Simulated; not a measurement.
# B3C2Y2, a composed functional: a self-consistent calculation at fixed positions

Program: an electronic-structure code (development build), plane waves with its own PAW datasets. The cell is strained, with displaced atoms. It was generated, and needn't be a real material.

## Input

Lengths are in Å, energies in eV and positions fractional. Keys for the starting density, mixing and convergence are left out.

```yaml
crystal:
  lattice:
    - [3.482638, 0.021695, 0.004197]
    - [1.697467, -6.935257, -0.016535]
    - [-0.004476, -0.009831, -3.653681]
  atoms:
    - { symbol: B, position: [0.005252, 0.992968, 0.999382] }
    - { symbol: C, position: [0.123579, 0.789467, 0.990149] }
    - { symbol: C, position: [0.887873, 0.214045, 0.008419] }
    - { symbol: B, position: [0.22274, 0.559103, 0.992006] }
    - { symbol: B, position: [0.799229, 0.435954, 0.013457] }
    - { symbol: "Y", position: [0.376471, 0.263648, 0.509805] }
    - { symbol: "Y", position: [0.644293, 0.734204, 0.493132] }
kpoints:
  mp_grid: { grid: [5, 3, 5], shift: [0.0, 0.5, 0.0] }
magnetization:
  spin_polarized: false
scf:
  occupations: { method: fermi_dirac }
  lower_state_search: "off"
hamiltonian:
  pseudopotentials: { kind: paw }
  xc: { exchange: rpw86, correlation: vwn5 }
basis:
  ecutwfc: 420
```

## Result

- Free energy: -8872.9117 eV per cell, -1267.5588 eV per atom (its zero depends on the PAW datasets)
- Energy extrapolated to zero smearing: -8872.8770 eV per cell
- Valence electrons: 39
- k-points at the start of the run: 38
- Spin: not polarised

Electrons near each atom are the smooth valence density's integral over a sphere (radii in Å: B 1.15, C 1.06, Y 1.40). The spheres may overlap, only waves up to 11 Å⁻¹ are summed, and the values aren't ionic charges.

| Atom | Electrons |
|---|---|
| B 1 | 3.58 |
| C 2 | 4.32 |
| C 3 | 4.24 |
| B 4 | 3.16 |
| B 5 | 3.25 |
| Y 6 | 9.01 |
| Y 7 | 9.00 |

Long-wave Fourier components of the smooth valence density, as its integral over the cell times exp(-iG·r), in electrons:

| h k l | d, Å | Re | Im |
|---|---|---|---|
| 0 1 0 | 6.946 | -2.33 | 0.00 |
| 0 0 1 | 3.654 | -1.59 | 0.09 |
| 0 2 0 | 3.473 | -13.0 | 0.19 |
| 1 0 0 | 3.388 | -1.42 | 0.25 |
| 1 1 0 | 3.368 | -1.38 | 0.27 |
| 0 1 1 | 3.241 | 1.26 | 0.07 |
| 0 1 -1 | 3.226 | 0.82 | -0.04 |
| 1 -1 0 | 2.800 | 5.40 | -0.50 |
| 1 2 0 | 2.767 | 6.06 | -0.18 |
| 0 2 1 | 2.524 | 7.17 | 0.25 |
| 0 2 -1 | 2.510 | 7.32 | 0.47 |
| 1 0 -1 | 2.489 | 9.27 | -0.46 |
| 1 0 1 | 2.480 | 10.5 | -0.61 |
| 1 1 -1 | 2.478 | 10.7 | -0.48 |

This state isn't known to be the ground state.
